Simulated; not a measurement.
# Mo2Ni2, r2SCAN: a self-consistent calculation at fixed positions

Program: an electronic-structure code (development build), plane waves with its own PAW datasets. The cell is a known structure type with other elements put in, then strained and with its atoms displaced. It was generated, and needn't be a real material.

## Input

Lengths are in Å, energies in eV and positions fractional. Keys for the starting density, mixing and convergence are left out.

```yaml
crystal:
  lattice:
    - [3.354048, 0.046859, -0.025777]
    - [-1.636443, 2.769995, -0.024026]
    - [-0.040216, -0.066502, 5.159801]
  atoms:
    - { symbol: Mo, position: [0.992699, 0.006986, 0.995028] }
    - { symbol: Mo, position: [0.002859, 0.014647, 0.499377] }
    - { symbol: Ni, position: [0.326651, 0.677912, 0.23283] }
    - { symbol: Ni, position: [0.652385, 0.322608, 0.741815] }
kpoints:
  mp_grid: { grid: [6, 6, 4], shift: [0.0, 0.5, 0.5] }
magnetization:
  spin_polarized: false
scf:
  occupations: { method: gaussian, width: 0.0426 }
  lower_state_search: "off"
hamiltonian:
  pseudopotentials: { kind: paw }
  xc: r2scan
basis:
  ecutwfc: 500
```

## Result

- Free energy: -21620.6035 eV per cell, -5405.1509 eV per atom (its zero depends on the PAW datasets)
- Energy extrapolated to zero smearing: -21620.6027 eV per cell
- Valence electrons: 64
- k-points at the start of the run: 72
- Spin: not polarised

Electrons near each atom are the smooth valence density's integral over a sphere (radii in Å: Mo 1.40, Ni 1.38). The spheres may overlap, only waves up to 11 Å⁻¹ are summed, and the values aren't ionic charges.

| Atom | Electrons |
|---|---|
| Mo 1 | 13.46 |
| Mo 2 | 13.37 |
| Ni 3 | 18.93 |
| Ni 4 | 18.98 |

Long-wave Fourier components of the smooth valence density, as the integral over the cell of the density times exp(-iG·r), in electrons:

| h k l | d, Å | Re | Im |
|---|---|---|---|
| 0 0 1 | 5.158 | 0.91 | 0.39 |
| 1 0 0 | 2.911 | 1.02 | -0.71 |
| 1 -1 0 | 2.839 | 0.26 | 0.23 |
| 0 1 0 | 2.792 | 2.71 | -0.95 |
| 0 0 2 | 2.579 | -11.9 | -3.55 |
| 1 0 -1 | 2.564 | 21.0 | -0.06 |
| 1 0 1 | 2.507 | -21.2 | -2.55 |
| 1 -1 1 | 2.488 | 20.1 | 3.26 |
| 1 -1 -1 | 2.487 | -21.1 | 0.19 |
| 0 1 -1 | 2.482 | -22.2 | 1.93 |
| 0 1 1 | 2.429 | 21.4 | 2.15 |
| 1 0 -2 | 1.956 | 19.9 | -1.26 |
| 0 1 -2 | 1.919 | 15.6 | -2.07 |
| 1 -1 2 | 1.909 | 19.3 | 3.56 |

This state isn't known to be the ground state. Spin polarisation was switched off, and a magnetic state may lie much lower.
